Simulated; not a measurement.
# Eu3O3Mg3, PBE: a self-consistent calculation at fixed positions

Program: an electronic-structure code (development build), plane waves with its own PAW datasets. The cell is a known structure type with other elements put in, then strained and with its atoms displaced. It was generated, and needn't be a real material.

## Input

Lengths are in Å, energies in eV and positions fractional. Keys for the starting density, mixing and convergence are left out.

```yaml
crystal:
  lattice:
    - [3.365415, 6.154081, 0.263367]
    - [-3.89031, 6.45713, 0.133516]
    - [0.071532, 0.126229, 3.91073]
  atoms:
    - { symbol: Eu, position: [0.431656, 0.577442, 0.990883] }
    - { symbol: Eu, position: [0.560664, 0.002718, 0.003898] }
    - { symbol: Eu, position: [0.018889, 0.416263, 0.003996] }
    - { symbol: O, position: [0.00132, 0.003608, 0.001658] }
    - { symbol: Mg, position: [0.757784, 0.238458, 0.489405] }
    - { symbol: Mg, position: [0.226103, 0.038649, 0.492145] }
    - { symbol: Mg, position: [0.006414, 0.752574, 0.532427] }
    - { symbol: O, position: [0.34255, 0.3405, 0.530725] }
    - { symbol: O, position: [0.671057, 0.667568, 0.501611] }
kpoints:
  mp_grid: { grid: [3, 3, 5], shift: [0.0, 0.0, 0.5] }
magnetization:
  spin_polarized: false
scf:
  occupations: { method: fermi_dirac }
  lower_state_search: "off"
hamiltonian:
  pseudopotentials: { kind: paw }
  xc: pbe
basis:
  ecutwfc: 420
```

## Result

- Free energy: -33752.7959 eV per cell, -3750.3107 eV per atom (its zero depends on the PAW datasets)
- Energy extrapolated to zero smearing: -33751.4985 eV per cell
- Valence electrons: 99
- k-points at the start of the run: 23
- Spin: not polarised

Electrons near each atom are the smooth valence density's integral over a sphere (radii in Å: Eu 1.40, O 0.95, Mg 1.40). The spheres may overlap, only waves up to 11 Å⁻¹ are summed, and the values aren't ionic charges.

| Atom | Electrons |
|---|---|
| Eu 1 | 14.74 |
| Eu 2 | 14.78 |
| Eu 3 | 14.77 |
| O 4 | 5.42 |
| Mg 5 | 8.93 |
| Mg 6 | 9.01 |
| Mg 7 | 8.91 |
| O 8 | 5.46 |
| O 9 | 5.43 |

Long-wave Fourier components of the smooth valence density, as its integral over the cell times exp(-iG·r), in electrons:

| h k l | d, Å | Re | Im |
|---|---|---|---|
| 0 1 0 | 6.511 | -1.53 | -2.91 |
| 1 1 0 | 6.279 | -3.16 | -0.57 |
| 1 0 0 | 6.049 | -1.46 | -2.41 |
| 0 0 1 | 3.902 | 6.66 | 1.75 |
| 1 2 0 | 3.764 | -8.26 | 4.01 |
| 1 -1 0 | 3.616 | -2.59 | 5.57 |
| 2 1 0 | 3.496 | -4.91 | -1.26 |
| 1 1 1 | 3.417 | -9.53 | -0.77 |
| 1 0 1 | 3.382 | -6.73 | -1.57 |
| 0 1 -1 | 3.350 | -4.21 | 2.59 |
| 0 1 1 | 3.345 | -7.78 | -0.49 |
| 0 2 0 | 3.256 | 13.4 | -4.23 |
| 1 1 -1 | 3.221 | -3.86 | -1.26 |
| 1 0 -1 | 3.186 | -8.74 | -2.07 |

This state isn't known to be the ground state.
